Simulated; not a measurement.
# Pr2Fe2Si4, r2SCAN: a self-consistent calculation at fixed positions

Program: an electronic-structure code (development build), plane waves with its own PAW datasets. The cell is strained, with displaced atoms. It was generated, and needn't be a real material.

## Input

Lengths are in Å, energies in eV and positions fractional. Keys for the starting density, mixing and convergence are left out.

```yaml
crystal:
  lattice:
    - [4.126362, -0.000495, -0.029139]
    - [2.064208, -8.617874, -0.05581]
    - [0.028521, -0.019439, -4.060894]
  atoms:
    - { symbol: Pr, position: [0.132811, 0.797832, 0.753199], spin: 2.0 }
    - { symbol: Pr, position: [0.903218, 0.206576, 0.247371], spin: -2.0 }
    - { symbol: Fe, position: [0.777816, 0.5001, 0.751399], spin: 4.0 }
    - { symbol: Fe, position: [0.254205, 0.499045, 0.241788], spin: -4.0 }
    - { symbol: Si, position: [0.454601, 0.067641, 0.740199] }
    - { symbol: Si, position: [0.526386, 0.931724, 0.259287] }
    - { symbol: Si, position: [0.337041, 0.367226, 0.74537] }
    - { symbol: Si, position: [0.694141, 0.626215, 0.244258] }
kpoints:
  mp_grid: { grid: [5, 2, 5], shift: [0.0, 0.5, 0.0] }
magnetization:
  spin_polarized: true
scf:
  occupations: { method: methfessel_paxton, width: 0.2331 }
hamiltonian:
  pseudopotentials: { kind: paw }
  xc: r2scan
basis:
  ecutwfc: 500
```

## Result

- Free energy: -25429.8087 eV per cell, -3178.7261 eV per atom (its zero depends on the PAW datasets)
- Energy extrapolated to zero smearing: -25429.8151 eV per cell
- Valence electrons: 74
- k-points at the start of the run: 25
- Spin: collinear
- Total spin moment of the cell: about 0.0 μB

Electrons near each atom are the smooth valence density's integral over a sphere (radii in Å: Pr 1.40, Fe 1.40, Si 1.40). The spheres may overlap, only waves up to 11 Å⁻¹ are summed, and the values aren't ionic charges. The spin moments are the program's own, from other spheres that don't overlap.

| Atom | Electrons | Spin moment, μB |
|---|---|---|
| Pr 1 | 10.45 | 2.04 |
| Pr 2 | 10.45 | -2.05 |
| Fe 3 | 15.95 | 2.03 |
| Fe 4 | 15.95 | -2.03 |
| Si 5 | 3.58 | 0.01 |
| Si 6 | 3.57 | -0.01 |
| Si 7 | 3.72 | 0.01 |
| Si 8 | 3.75 | -0.01 |

Long-wave Fourier components of the smooth valence density, as its integral over the cell times exp(-iG·r), in electrons:

| h k l | d, Å | Re | Im |
|---|---|---|---|
| 0 1 0 | 8.617 | -22.5 | -0.26 |
| 0 2 0 | 4.309 | 15.7 | 0.54 |
| 0 0 1 | 4.061 | 0.84 | 0.01 |
| 1 1 0 | 4.013 | 5.87 | -1.65 |
| 1 0 0 | 4.013 | 8.08 | -1.62 |
| 0 1 1 | 3.687 | -10.8 | 0.34 |
| 0 1 -1 | 3.660 | 8.94 | -0.12 |
| 1 2 0 | 3.352 | -1.14 | -0.01 |
| 1 -1 0 | 3.351 | -6.69 | 0.24 |
| 0 2 1 | 2.969 | -5.89 | 0.05 |
| 0 2 -1 | 2.941 | 6.66 | -0.15 |
| 1 1 1 | 2.877 | 14.8 | -0.94 |
| 0 3 0 | 2.872 | -28.2 | 0.26 |
| 1 0 1 | 2.871 | -12.9 | 0.87 |

This state isn't known to be the ground state. An open f shell has many self-consistent states, and a run often ends in a higher one.
